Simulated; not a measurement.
# Se4GaNb2, PBEsol: a self-consistent calculation at fixed positions

Program: an electronic-structure code (development build), plane waves with its own PAW datasets. The cell is a known structure type with other elements put in, then strained and with its atoms displaced. It was generated, and needn't be a real material.

## Input

Lengths are in Å, energies in eV and positions fractional. Keys for the starting density, mixing and convergence are left out.

```yaml
crystal:
  lattice:
    - [0.000675, 3.425283, 0.009303]
    - [3.870681, -1.697186, 5.368175]
    - [3.017409, -0.014095, -5.413048]
  atoms:
    - { symbol: Se, position: [0.737951, 0.306996, 0.032532] }
    - { symbol: Se, position: [0.270044, 0.757845, 0.985461] }
    - { symbol: Ga, position: [0.995842, 0.953161, 0.954226] }
    - { symbol: Se, position: [0.897231, 0.843467, 0.570033] }
    - { symbol: Se, position: [0.108121, 0.202643, 0.468375] }
    - { symbol: Nb, position: [0.274209, 0.570187, 0.354787] }
    - { symbol: Nb, position: [0.768009, 0.440302, 0.689572] }
kpoints:
  mp_grid: { grid: [6, 3, 3], shift: [0.0, 0.5, 0.5] }
magnetization:
  spin_polarized: false
scf:
  occupations: { method: gaussian, width: 0.0126 }
  lower_state_search: "off"
hamiltonian:
  pseudopotentials: { kind: paw }
  xc: pbesol
basis:
  ecutwfc: 420
```

## Result

- Free energy: -34429.5085 eV per cell, -4918.5012 eV per atom (its zero depends on the PAW datasets)
- Energy extrapolated to zero smearing: -34429.5084 eV per cell
- Valence electrons: 103
- k-points at the start of the run: 28
- Spin: not polarised

Electrons near each atom are the smooth valence density's integral over a sphere (radii in Å: Se 1.40, Ga 1.40, Nb 1.40). The spheres may overlap, only waves up to 11 Å⁻¹ are summed, and the values aren't ionic charges.

| Atom | Electrons |
|---|---|
| Se 1 | 15.23 |
| Se 2 | 15.84 |
| Ga 3 | 13.20 |
| Se 4 | 15.52 |
| Se 5 | 15.46 |
| Nb 6 | 11.54 |
| Nb 7 | 11.80 |

Long-wave Fourier components of the smooth valence density, as its integral over the cell times exp(-iG·r), in electrons:

| h k l | d, Å | Re | Im |
|---|---|---|---|
| 0 1 0 | 5.997 | -0.95 | 3.09 |
| 0 0 1 | 5.612 | 1.83 | 6.35 |
| 0 1 -1 | 5.395 | 10.1 | 0.45 |
| 0 1 1 | 3.435 | -2.01 | 9.20 |
| 1 0 0 | 3.296 | 25.1 | 0.02 |
| 1 -1 0 | 3.291 | 1.82 | -3.32 |
| 0 2 -1 | 3.287 | 11.2 | 7.74 |
| 0 1 -2 | 3.095 | 18.6 | -0.51 |
| 1 0 -1 | 3.003 | 3.26 | -3.76 |
| 0 2 0 | 2.999 | -15.5 | 16.7 |
| 1 -1 1 | 2.991 | -14.8 | -5.80 |
| 0 0 2 | 2.806 | 37.3 | 0.17 |
| 1 -1 -1 | 2.708 | -37.6 | -14.1 |
| 1 0 1 | 2.705 | -19.6 | 7.92 |

This state isn't known to be the ground state.
